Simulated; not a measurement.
# CaTl3, HSE06: a self-consistent calculation at fixed positions

Program: an electronic-structure code (development build), plane waves with its own PAW datasets. The cell is strained, with displaced atoms. It was generated, and needn't be a real material.

## Input

Lengths are in Å, energies in eV and positions fractional. Keys for the starting density, mixing and convergence are left out.

```yaml
crystal:
  lattice:
    - [4.785254, 0.02245, -0.00742]
    - [0.02245, 4.827343, -0.043774]
    - [-0.00742, -0.043774, 4.87893]
  atoms:
    - { symbol: Ca, position: [0.986397, 0.002636, 0.003314] }
    - { symbol: Tl, position: [0.998775, 0.504357, 0.517993] }
    - { symbol: Tl, position: [0.450632, 0.015032, 0.49435] }
    - { symbol: Tl, position: [0.504178, 0.464857, 0.005971] }
kpoints:
  mp_grid: { grid: [3, 3, 2], shift: [0, 0, 0] }
magnetization:
  spin_polarized: false
scf:
  occupations: { method: fermi_dirac, width: 0.0162 }
hamiltonian:
  pseudopotentials: { kind: paw }
  xc: hse06
basis:
  ecutwfc: 420
```

## Result

The hybrid ran on the mesh above. Its free energy and density were then corrected to a 4×4×4 mesh, by adding the change that a PBE run showed between the two meshes.

- Free energy: -36161.4555 eV per cell, -9040.3639 eV per atom (its zero depends on the PAW datasets)
- Valence electrons: 49
- k-points at the start of the run: 10
- Spin: not polarised

Electrons near each atom are the smooth valence density's integral over a sphere (radii in Å: Ca 1.40, Tl 1.40). The spheres may overlap, only waves up to 11 Å⁻¹ are summed, and the values aren't ionic charges.

| Atom | Electrons |
|---|---|
| Ca 1 | 8.36 |
| Tl 2 | 11.29 |
| Tl 3 | 11.29 |
| Tl 4 | 11.31 |

Long-wave Fourier components of the smooth valence density, as its integral over the cell times exp(-iG·r), in electrons:

| h k l | d, Å | Re | Im |
|---|---|---|---|
| 0 0 1 | 4.878 | -2.39 | 0.24 |
| 0 1 0 | 4.827 | -2.23 | -2.97 |
| 1 0 0 | 4.785 | -1.97 | -2.04 |
| 0 1 -1 | 3.462 | -1.51 | -0.31 |
| 1 0 -1 | 3.421 | -2.06 | 1.73 |
| 1 1 0 | 3.414 | -1.72 | 0.39 |
| 1 0 1 | 3.411 | -2.20 | 4.37 |
| 0 1 1 | 3.401 | -1.72 | -2.30 |
| 1 -1 0 | 3.382 | -1.38 | -4.61 |
| 1 1 -1 | 2.817 | 24.2 | 3.70 |
| 1 -1 1 | 2.793 | 23.4 | 0.86 |
| 1 1 1 | 2.778 | 23.8 | 1.97 |
| 1 -1 -1 | 2.766 | 23.3 | 2.52 |
| 0 0 2 | 2.439 | 20.4 | -1.41 |

This state isn't known to be the ground state.
